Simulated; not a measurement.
# CaS, r2SCAN: a self-consistent calculation at fixed positions

Program: an electronic-structure code (development build), plane waves with its own PAW datasets. The cell is a known structure type with other elements put in, at an estimated volume. It was generated, and needn't be a real material.

## Input

Lengths are in Å, energies in eV and positions fractional. Keys for the starting density, mixing and convergence are left out.

```yaml
crystal:
  lattice:
    - [0.0, 2.834644, 2.834644]
    - [2.834644, 0.0, 2.834644]
    - [2.834644, 2.834644, 0.0]
  atoms:
    - { symbol: Ca, position: [0.0, 0.0, 0.0] }
    - { symbol: S, position: [0.5, 0.5, 0.5] }
kpoints:
  mp_grid: { grid: [6, 6, 6], shift: [0.0, 0.0, 0.0] }
magnetization:
  spin_polarized: false
scf:
  occupations: { method: fermi_dirac }
  lower_state_search: "off"
hamiltonian:
  pseudopotentials: { kind: paw }
  xc: r2scan
basis:
  ecutwfc: 500
```

## Result

- Free energy: -2732.4092 eV per cell, -1366.2046 eV per atom (its zero depends on the PAW datasets)
- Energy extrapolated to zero smearing: -2732.4092 eV per cell
- Valence electrons: 16
- k-points at the start of the run: 16
- Spin: not polarised

Electrons near each atom are the smooth valence density's integral over a sphere (radii in Å: Ca 1.40, S 1.32). The spheres may overlap, only waves up to 11 Å⁻¹ are summed, and the values aren't ionic charges.

| Atom | Electrons |
|---|---|
| Ca 1 | 8.45 |
| S 2 | 5.44 |

Long-wave Fourier components of the smooth valence density, as its integral over the cell times exp(-iG·r), in electrons:

| h k l | d, Å | Re | Im |
|---|---|---|---|
| 0 0 1 | 3.273 | 2.88 | 0.00 |
| 0 1 0 | 3.273 | 2.88 | 0.00 |
| 1 0 0 | 3.273 | 2.88 | 0.00 |
| 1 1 1 | 3.273 | 2.88 | 0.00 |
| 0 1 1 | 2.835 | 7.79 | 0.00 |
| 1 0 1 | 2.835 | 7.79 | 0.00 |
| 1 1 0 | 2.835 | 7.79 | 0.00 |
| 1 2 1 | 2.004 | 4.35 | 0.00 |
| 2 1 1 | 2.004 | 4.35 | 0.00 |
| 0 1 -1 | 2.004 | 4.35 | 0.00 |
| 1 0 -1 | 2.004 | 4.35 | 0.00 |
| 1 1 2 | 2.004 | 4.35 | 0.00 |
| 1 -1 0 | 2.004 | 4.35 | 0.00 |
| 0 1 2 | 1.709 | 2.53 | 0.00 |

This state isn't known to be the ground state.
